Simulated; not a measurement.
# Os4Th2, PBEsol with spin-orbit coupling: a self-consistent calculation at fixed positions

Program: an electronic-structure code (development build), plane waves with its own PAW datasets. The cell is strained, with displaced atoms. It was generated, and needn't be a real material.

## Input

Lengths are in Å, energies in eV and positions fractional. Keys for the starting density, mixing and convergence are left out.

```yaml
crystal:
  lattice:
    - [0.121627, 4.060316, 3.987184]
    - [3.934759, 0.118308, 3.990504]
    - [3.946855, 4.075732, 0.106211]
  atoms:
    - { symbol: Os, position: [0.660279, 0.648243, 0.598982] }
    - { symbol: Os, position: [0.066506, 0.615447, 0.691031] }
    - { symbol: Os, position: [0.664075, 0.620104, 0.084766] }
    - { symbol: Os, position: [0.691985, 0.12729, 0.621677] }
    - { symbol: Th, position: [0.014592, 0.008427, 0.985982] }
    - { symbol: Th, position: [0.24241, 0.205977, 0.259015] }
kpoints:
  mp_grid: { grid: [4, 4, 4], shift: [0.5, 0.0, 0.0] }
magnetization:
  noncollinear: true
  spin_orbit: true
scf:
  occupations: { method: methfessel_paxton, width: 0.1412 }
hamiltonian:
  pseudopotentials: { kind: paw_fr }
  xc: pbesol
basis:
  ecutwfc: 420
```

## Result

- Free energy: -71373.3589 eV per cell, -11895.5598 eV per atom (its zero depends on the PAW datasets)
- Energy extrapolated to zero smearing: -71373.3579 eV per cell
- Valence electrons: 88
- k-points at the start of the run: 32
- Spin: spinor wavefunctions, with every site's spin moment under 0.01 μB

Electrons near each atom are the smooth valence density's integral over a sphere (radii in Å: Os 1.40, Th 1.40). The spheres may overlap, only waves up to 11 Å⁻¹ are summed, and the values aren't ionic charges.

| Atom | Electrons |
|---|---|
| Os 1 | 14.85 |
| Os 2 | 15.35 |
| Os 3 | 15.22 |
| Os 4 | 14.97 |
| Th 5 | 8.66 |
| Th 6 | 8.69 |

Long-wave Fourier components of the smooth valence density, as its integral over the cell times exp(-iG·r), in electrons:

| h k l | d, Å | Re | Im |
|---|---|---|---|
| 1 1 1 | 4.683 | -13.1 | -9.12 |
| 0 0 1 | 4.518 | -6.17 | 14.5 |
| 0 1 0 | 4.502 | -7.91 | 10.4 |
| 1 0 0 | 4.493 | 1.29 | 19.8 |
| 1 0 1 | 4.006 | -4.71 | 0.88 |
| 1 1 0 | 3.934 | -6.16 | -3.91 |
| 0 1 1 | 3.877 | -6.81 | -0.82 |
| 2 1 1 | 2.843 | 4.83 | -7.21 |
| 1 1 2 | 2.834 | 5.57 | -7.95 |
| 1 2 1 | 2.800 | 7.13 | 9.03 |
| 0 1 -1 | 2.772 | 4.92 | 4.07 |
| 1 -1 0 | 2.741 | 6.73 | -2.93 |
| 1 0 -1 | 2.724 | 7.89 | -8.59 |
| 2 1 2 | 2.451 | 16.8 | -11.4 |

This state isn't known to be the ground state.
